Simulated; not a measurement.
# Ru3Zr3Si3, r2SCAN: a self-consistent calculation at fixed positions

Program: an electronic-structure code (development build), plane waves with its own PAW datasets. The cell is strained, with displaced atoms. It was generated, and needn't be a real material.

## Input

Lengths are in Å, energies in eV and positions fractional. Keys for the starting density, mixing and convergence are left out.

```yaml
crystal:
  lattice:
    - [3.237581, 5.725285, 0.175101]
    - [-3.18626, 5.695655, 0.122539]
    - [0.028875, 0.094401, 3.57842]
  atoms:
    - { symbol: Ru, position: [0.236849, 0.767056, 0.009485] }
    - { symbol: Ru, position: [0.743103, 0.031854, 0.050213] }
    - { symbol: Ru, position: [0.991344, 0.25243, 0.99956] }
    - { symbol: Zr, position: [0.555153, 0.418984, 0.453766] }
    - { symbol: Zr, position: [0.3906, 0.058537, 0.484575] }
    - { symbol: Zr, position: [0.990378, 0.609415, 0.431798] }
    - { symbol: Si, position: [0.986991, 0.074906, 0.487738] }
    - { symbol: Si, position: [0.287888, 0.38137, 0.060696] }
    - { symbol: Si, position: [0.609543, 0.697449, 0.063762] }
kpoints:
  mp_grid: { grid: [3, 3, 5], shift: [0.5, 0.5, 0.5] }
magnetization:
  spin_polarized: false
scf:
  occupations: { method: gaussian, width: 0.058 }
  lower_state_search: "off"
hamiltonian:
  pseudopotentials: { kind: paw }
  xc: r2scan
basis:
  ecutwfc: 500
```

## Result

- Free energy: -32177.3141 eV per cell, -3575.2571 eV per atom (its zero depends on the PAW datasets)
- Energy extrapolated to zero smearing: -32177.3100 eV per cell
- Valence electrons: 96
- k-points at the start of the run: 23
- Spin: not polarised

Electrons near each atom are the smooth valence density's integral over a sphere (radii in Å: Ru 1.40, Zr 1.40, Si 1.40). The spheres may overlap, only waves up to 11 Å⁻¹ are summed, and the values aren't ionic charges.

| Atom | Electrons |
|---|---|
| Ru 1 | 15.69 |
| Ru 2 | 15.53 |
| Ru 3 | 15.92 |
| Zr 4 | 10.53 |
| Zr 5 | 10.46 |
| Zr 6 | 10.44 |
| Si 7 | 4.82 |
| Si 8 | 4.65 |
| Si 9 | 4.02 |

Long-wave Fourier components of the smooth valence density, as its integral over the cell times exp(-iG·r), in electrons:

| h k l | d, Å | Re | Im |
|---|---|---|---|
| 1 1 0 | 5.704 | 9.31 | 2.45 |
| 1 0 0 | 5.617 | 7.34 | -2.24 |
| 0 1 0 | 5.577 | 7.38 | -5.39 |
| 0 0 1 | 3.574 | 13.8 | -11.5 |
| 2 1 0 | 3.285 | -13.4 | -8.79 |
| 1 2 0 | 3.260 | -11.8 | 8.25 |
| 1 -1 0 | 3.212 | -13.6 | 5.82 |
| 1 1 1 | 3.103 | 19.0 | -2.63 |
| 1 0 1 | 3.071 | 15.4 | 1.23 |
| 0 1 1 | 3.026 | 12.1 | 0.70 |
| 0 1 -1 | 2.993 | 10.8 | 0.07 |
| 1 0 -1 | 2.963 | 9.80 | 1.03 |
| 1 1 -1 | 2.960 | 9.39 | -2.79 |
| 2 2 0 | 2.852 | 2.08 | 0.52 |

This state isn't known to be the ground state.
